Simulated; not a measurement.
# Pb4Au2, PBE: a self-consistent calculation at fixed positions

Program: an electronic-structure code (development build), plane waves with its own PAW datasets. The cell is strained, with displaced atoms. It was generated, and needn't be a real material.

## Input

Lengths are in Å, energies in eV and positions fractional. Keys for the starting density, mixing and convergence are left out.

```yaml
crystal:
  lattice:
    - [0.013665, 0.020457, 5.652742]
    - [3.685793, -3.674164, 2.821972]
    - [3.681239, 3.683275, -2.804275]
  atoms:
    - { symbol: Pb, position: [0.682774, 0.500476, 0.823727] }
    - { symbol: Pb, position: [0.148689, 0.182386, 0.493248] }
    - { symbol: Pb, position: [0.356961, 0.471748, 0.174426] }
    - { symbol: Pb, position: [0.865916, 0.81351, 0.517028] }
    - { symbol: Au, position: [0.244176, 0.985368, 0.993305] }
    - { symbol: Au, position: [0.706283, 0.022366, 0.000495] }
kpoints:
  mp_grid: { grid: [4, 4, 4], shift: [0.0, 0.5, 0.5] }
magnetization:
  spin_polarized: false
scf:
  occupations: { method: fermi_dirac }
  lower_state_search: "off"
hamiltonian:
  pseudopotentials: { kind: paw }
  xc: pbe
basis:
  ecutwfc: 420
```

## Result

- Free energy: -73924.4442 eV per cell, -12320.7407 eV per atom (its zero depends on the PAW datasets)
- Energy extrapolated to zero smearing: -73924.3871 eV per cell
- Valence electrons: 94
- k-points at the start of the run: 32
- Spin: not polarised

Electrons near each atom are the smooth valence density's integral over a sphere (radii in Å: Pb 1.40, Au 1.40). The spheres may overlap, only waves up to 11 Å⁻¹ are summed, and the values aren't ionic charges.

| Atom | Electrons |
|---|---|
| Pb 1 | 11.98 |
| Pb 2 | 11.98 |
| Pb 3 | 12.01 |
| Pb 4 | 11.98 |
| Au 5 | 17.86 |
| Au 6 | 17.88 |

Long-wave Fourier components of the smooth valence density, as its integral over the cell times exp(-iG·r), in electrons:

| h k l | d, Å | Re | Im |
|---|---|---|---|
| 0 0 1 | 5.219 | 20.0 | 1.39 |
| 0 1 0 | 5.207 | 18.8 | -2.57 |
| 1 0 0 | 4.503 | -1.23 | 0.17 |
| 1 1 0 | 4.495 | -0.43 | -0.04 |
| 1 0 -1 | 4.474 | -5.22 | -1.82 |
| 1 1 -1 | 4.471 | -2.33 | 0.44 |
| 0 1 -1 | 3.689 | 14.6 | -2.00 |
| 0 1 1 | 3.683 | 9.23 | -0.85 |
| 1 0 1 | 2.862 | -25.9 | 2.05 |
| 1 1 1 | 2.858 | 20.1 | -0.73 |
| 1 -1 0 | 2.852 | 16.7 | -3.50 |
| 1 2 0 | 2.846 | -16.6 | 0.29 |
| 1 -1 -1 | 2.844 | -25.6 | 0.80 |
| 1 2 -1 | 2.841 | 25.4 | 0.76 |

This state isn't known to be the ground state.
